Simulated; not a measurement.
# F6CrRb2, r2SCAN: a self-consistent calculation at fixed positions

Program: an electronic-structure code (development build), plane waves with its own PAW datasets. The cell is a known structure type with other elements put in, at an estimated volume. It was generated, and needn't be a real material.

## Input

Lengths are in Å, energies in eV and positions fractional. Keys for the starting density, mixing and convergence are left out.

```yaml
crystal:
  lattice:
    - [0.0, 4.411039, 4.411039]
    - [4.411039, 0.0, 4.411039]
    - [4.411039, 4.411039, 0.0]
  atoms:
    - { symbol: F, position: [0.808, 0.192, 0.192] }
    - { symbol: F, position: [0.192, 0.808, 0.192] }
    - { symbol: F, position: [0.192, 0.808, 0.808] }
    - { symbol: F, position: [0.808, 0.192, 0.808] }
    - { symbol: F, position: [0.192, 0.192, 0.808] }
    - { symbol: F, position: [0.808, 0.808, 0.192] }
    - { symbol: Cr, position: [0.0, 0.0, 0.0] }
    - { symbol: Rb, position: [0.25, 0.25, 0.25] }
    - { symbol: Rb, position: [0.75, 0.75, 0.75] }
kpoints:
  mp_grid: { grid: [4, 4, 4], shift: [0.0, 0.0, 0.0] }
magnetization:
  spin_polarized: false
scf:
  occupations: { method: gaussian, width: 0.1778 }
  lower_state_search: "off"
hamiltonian:
  pseudopotentials: { kind: paw }
  xc: r2scan
basis:
  ecutwfc: 500
```

## Result

- Free energy: -14803.7186 eV per cell, -1644.8576 eV per atom (its zero depends on the PAW datasets)
- Energy extrapolated to zero smearing: -14803.5853 eV per cell
- Valence electrons: 74
- k-points at the start of the run: 8
- Spin: not polarised

Electrons near each atom are the smooth valence density's integral over a sphere (radii in Å: F 0.96, Cr 1.40, Rb 1.40). The spheres may overlap, only waves up to 11 Å⁻¹ are summed, and the values aren't ionic charges.

| Atom | Electrons |
|---|---|
| F 1 | 6.83 |
| F 2 | 6.83 |
| F 3 | 6.83 |
| F 4 | 6.83 |
| F 5 | 6.83 |
| F 6 | 6.83 |
| Cr 7 | 18.02 |
| Rb 8 | 7.43 |
| Rb 9 | 7.43 |

Long-wave Fourier components of the smooth valence density, as its integral over the cell times exp(-iG·r), in electrons:

| h k l | d, Å | Re | Im |
|---|---|---|---|
| 0 0 1 | 5.093 | 25.5 | 0.00 |
| 0 1 0 | 5.093 | 25.5 | 0.00 |
| 1 0 0 | 5.093 | 25.5 | 0.00 |
| 1 1 1 | 5.093 | 25.5 | 0.00 |
| 0 1 1 | 4.411 | 15.0 | 0.00 |
| 1 0 1 | 4.411 | 15.0 | 0.00 |
| 1 1 0 | 4.411 | 15.0 | 0.00 |
| 0 1 -1 | 3.119 | 12.6 | 0.00 |
| 1 0 -1 | 3.119 | 12.6 | 0.00 |
| 1 1 2 | 3.119 | 12.6 | 0.00 |
| 1 2 1 | 3.119 | 12.6 | 0.00 |
| 1 -1 0 | 3.119 | 12.6 | 0.00 |
| 2 1 1 | 3.119 | 12.6 | 0.00 |
| 0 1 2 | 2.660 | 6.62 | 0.00 |

This state isn't known to be the ground state.
